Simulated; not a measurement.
# Sm3Te3Mg3, PBE: a self-consistent calculation at fixed positions

Program: an electronic-structure code (development build), plane waves with its own PAW datasets. The cell is a known structure type with other elements put in, then strained and with its atoms displaced. It was generated, and needn't be a real material.

## Input

Lengths are in Å, energies in eV and positions fractional. Keys for the starting density, mixing and convergence are left out.

```yaml
crystal:
  lattice:
    - [3.92815, 6.860571, -0.0033]
    - [-3.99265, 6.89781, 0.007505]
    - [-0.006675, 0.0015, 4.857825]
  atoms:
    - { symbol: Sm, position: [0.550382, 0.438785, 0.975665] }
    - { symbol: Sm, position: [0.408227, 0.028372, 0.013184] }
    - { symbol: Sm, position: [0.014576, 0.55335, 0.033901] }
    - { symbol: Te, position: [0.034814, 0.980864, 0.989207] }
    - { symbol: Mg, position: [0.250061, 0.768581, 0.492862] }
    - { symbol: Mg, position: [0.76424, 0.004731, 0.52308] }
    - { symbol: Mg, position: [0.986964, 0.257713, 0.50513] }
    - { symbol: Te, position: [0.282307, 0.34462, 0.500746] }
    - { symbol: Te, position: [0.691499, 0.654511, 0.521154] }
kpoints:
  mp_grid: { grid: [3, 3, 4], shift: [0.0, 0.5, 0.5] }
magnetization:
  spin_polarized: false
scf:
  occupations: { method: fermi_dirac }
  lower_state_search: "off"
hamiltonian:
  pseudopotentials: { kind: paw }
  xc: pbe
basis:
  ecutwfc: 420
```

## Result

- Free energy: -51436.3116 eV per cell, -5715.1457 eV per atom (its zero depends on the PAW datasets)
- Energy extrapolated to zero smearing: -51435.0213 eV per cell
- Valence electrons: 126
- k-points at the start of the run: 18
- Spin: not polarised

Electrons near each atom are the smooth valence density's integral over a sphere (radii in Å: Sm 1.40, Te 1.40, Mg 1.40). The spheres may overlap, only waves up to 11 Å⁻¹ are summed, and the values aren't ionic charges.

| Atom | Electrons |
|---|---|
| Sm 1 | 13.66 |
| Sm 2 | 13.69 |
| Sm 3 | 13.74 |
| Te 4 | 14.10 |
| Mg 5 | 8.86 |
| Mg 6 | 8.81 |
| Mg 7 | 8.94 |
| Te 8 | 14.21 |
| Te 9 | 14.14 |

Long-wave Fourier components of the smooth valence density, as its integral over the cell times exp(-iG·r), in electrons:

| h k l | d, Å | Re | Im |
|---|---|---|---|
| 0 1 0 | 6.892 | -4.43 | -1.82 |
| 1 1 0 | 6.879 | -4.98 | -2.75 |
| 1 0 0 | 6.837 | 4.88 | -7.56 |
| 0 0 1 | 4.858 | -1.88 | 1.99 |
| 1 2 0 | 3.985 | 17.1 | 3.31 |
| 0 1 1 | 3.976 | 7.21 | 0.05 |
| 1 1 1 | 3.969 | 8.83 | 6.29 |
| 1 1 -1 | 3.967 | 7.09 | -2.24 |
| 0 1 -1 | 3.966 | 6.10 | -1.43 |
| 1 0 -1 | 3.964 | 4.35 | -3.42 |
| 1 -1 0 | 3.960 | 14.1 | -4.33 |
| 1 0 1 | 3.956 | -3.58 | -8.58 |
| 2 1 0 | 3.953 | 10.1 | 2.94 |
| 0 2 0 | 3.446 | 19.1 | 1.73 |

This state isn't known to be the ground state.
